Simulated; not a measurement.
# SO4Zn, revPBE: a self-consistent calculation at fixed positions

Program: an electronic-structure code (development build), plane waves with its own PAW datasets. The cell is strained, with displaced atoms. It was generated, and needn't be a real material.

## Input

Lengths are in Å, energies in eV and positions fractional. Keys for the starting density, mixing and convergence are left out.

```yaml
crystal:
  lattice:
    - [0.041768, 3.7459, 3.71913]
    - [3.653326, 0.127337, 3.633561]
    - [3.80179, 3.808795, -0.021127]
  atoms:
    - { symbol: S, position: [0.991831, 0.984781, 4.1e-05] }
    - { symbol: O, position: [0.857124, 0.849144, 0.929104] }
    - { symbol: O, position: [0.905265, 0.839663, 0.367045] }
    - { symbol: O, position: [0.325967, 0.899201, 0.907006] }
    - { symbol: O, position: [0.890285, 0.344473, 0.871912] }
    - { symbol: Zn, position: [0.743115, 0.739634, 0.729721] }
kpoints:
  mp_grid: { grid: [4, 4, 4], shift: [0.0, 0.5, 0.0] }
magnetization:
  spin_polarized: false
scf:
  occupations: { method: cold, width: 0.0922 }
  lower_state_search: "off"
hamiltonian:
  pseudopotentials: { kind: paw }
  xc: revpbe
basis:
  ecutwfc: 420
```

## Result

- Free energy: -6497.5462 eV per cell, -1082.9244 eV per atom (its zero depends on the PAW datasets)
- Energy extrapolated to zero smearing: -6497.5462 eV per cell
- Valence electrons: 42
- k-points at the start of the run: 32
- Spin: not polarised

Electrons near each atom are the smooth valence density's integral over a sphere (radii in Å: S 1.32, O 0.95, Zn 1.40). The spheres may overlap, only waves up to 11 Å⁻¹ are summed, and the values aren't ionic charges.

| Atom | Electrons |
|---|---|
| S 1 | 9.65 |
| O 2 | 5.97 |
| O 3 | 6.02 |
| O 4 | 6.08 |
| O 5 | 6.11 |
| Zn 6 | 13.99 |

Long-wave Fourier components of the smooth valence density, as its integral over the cell times exp(-iG·r), in electrons:

| h k l | d, Å | Re | Im |
|---|---|---|---|
| 0 0 1 | 4.363 | 11.6 | 14.7 |
| 1 1 1 | 4.330 | 14.1 | -15.6 |
| 1 0 0 | 4.266 | 12.4 | 15.6 |
| 0 1 0 | 4.136 | 9.85 | 17.3 |
| 1 0 1 | 3.709 | -4.71 | -1.53 |
| 0 1 1 | 3.702 | -0.98 | -1.62 |
| 1 1 0 | 3.685 | -6.42 | -0.67 |
| 1 1 2 | 2.691 | 9.32 | 3.78 |
| 1 0 -1 | 2.651 | 9.67 | -0.32 |
| 2 1 1 | 2.639 | 9.21 | 0.88 |
| 0 1 -1 | 2.591 | 8.84 | 0.36 |
| 1 2 1 | 2.574 | 8.80 | 1.49 |
| 1 -1 0 | 2.555 | 9.43 | -2.67 |
| 0 1 2 | 2.279 | 1.51 | 0.02 |

This state isn't known to be the ground state.
